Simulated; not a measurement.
# OTaCa3, PBEsol: a self-consistent calculation at fixed positions

Program: an electronic-structure code (development build), plane waves with its own PAW datasets. The cell is a known structure type with other elements put in, then strained and with its atoms displaced. It was generated, and needn't be a real material.

## Input

Lengths are in Å, energies in eV and positions fractional. Keys for the starting density, mixing and convergence are left out.

```yaml
crystal:
  lattice:
    - [4.780408, -0.00145, 0.024081]
    - [-0.00145, 4.754501, -0.07093]
    - [0.024081, -0.07093, 4.736227]
  atoms:
    - { symbol: O, position: [0.469675, 0.489717, 0.487512] }
    - { symbol: Ta, position: [0.938301, 0.034272, 0.906305] }
    - { symbol: Ca, position: [0.016517, 0.536657, 0.506475] }
    - { symbol: Ca, position: [0.456328, 0.969771, 0.466527] }
    - { symbol: Ca, position: [0.532377, 0.454293, 0.911842] }
kpoints:
  mp_grid: { grid: [4, 4, 4], shift: [0.5, 0.0, 0.0] }
magnetization:
  spin_polarized: false
scf:
  occupations: { method: fermi_dirac }
  lower_state_search: "off"
hamiltonian:
  pseudopotentials: { kind: paw }
  xc: pbesol
basis:
  ecutwfc: 420
```

## Result

- Free energy: -15746.5835 eV per cell, -3149.3167 eV per atom (its zero depends on the PAW datasets)
- Energy extrapolated to zero smearing: -15746.4297 eV per cell
- Valence electrons: 49
- k-points at the start of the run: 32
- Spin: not polarised

Electrons near each atom are the smooth valence density's integral over a sphere (radii in Å: O 0.95, Ta 1.40, Ca 1.40). The spheres may overlap, only waves up to 11 Å⁻¹ are summed, and the values aren't ionic charges.

| Atom | Electrons |
|---|---|
| O 1 | 5.68 |
| Ta 2 | 11.05 |
| Ca 3 | 8.73 |
| Ca 4 | 8.66 |
| Ca 5 | 8.86 |

Long-wave Fourier components of the smooth valence density, as its integral over the cell times exp(-iG·r), in electrons:

| h k l | d, Å | Re | Im |
|---|---|---|---|
| 1 0 0 | 4.780 | -3.56 | 1.35 |
| 0 1 0 | 4.753 | -3.18 | -1.40 |
| 0 0 1 | 4.734 | -5.94 | 7.76 |
| 0 1 -1 | 3.405 | 3.91 | -4.84 |
| 1 0 1 | 3.381 | 2.31 | 9.06 |
| 1 -1 0 | 3.371 | 3.97 | 0.64 |
| 1 1 0 | 3.370 | 6.84 | 2.30 |
| 1 0 -1 | 3.347 | 7.49 | 4.08 |
| 0 1 1 | 3.305 | 7.62 | -5.15 |
| 1 -1 1 | 2.784 | 13.4 | 6.90 |
| 1 1 -1 | 2.764 | 15.8 | -5.76 |
| 1 1 1 | 2.727 | 13.1 | 7.02 |
| 1 -1 -1 | 2.710 | 14.1 | -4.38 |
| 2 0 0 | 2.390 | 19.5 | 4.46 |

This state isn't known to be the ground state.
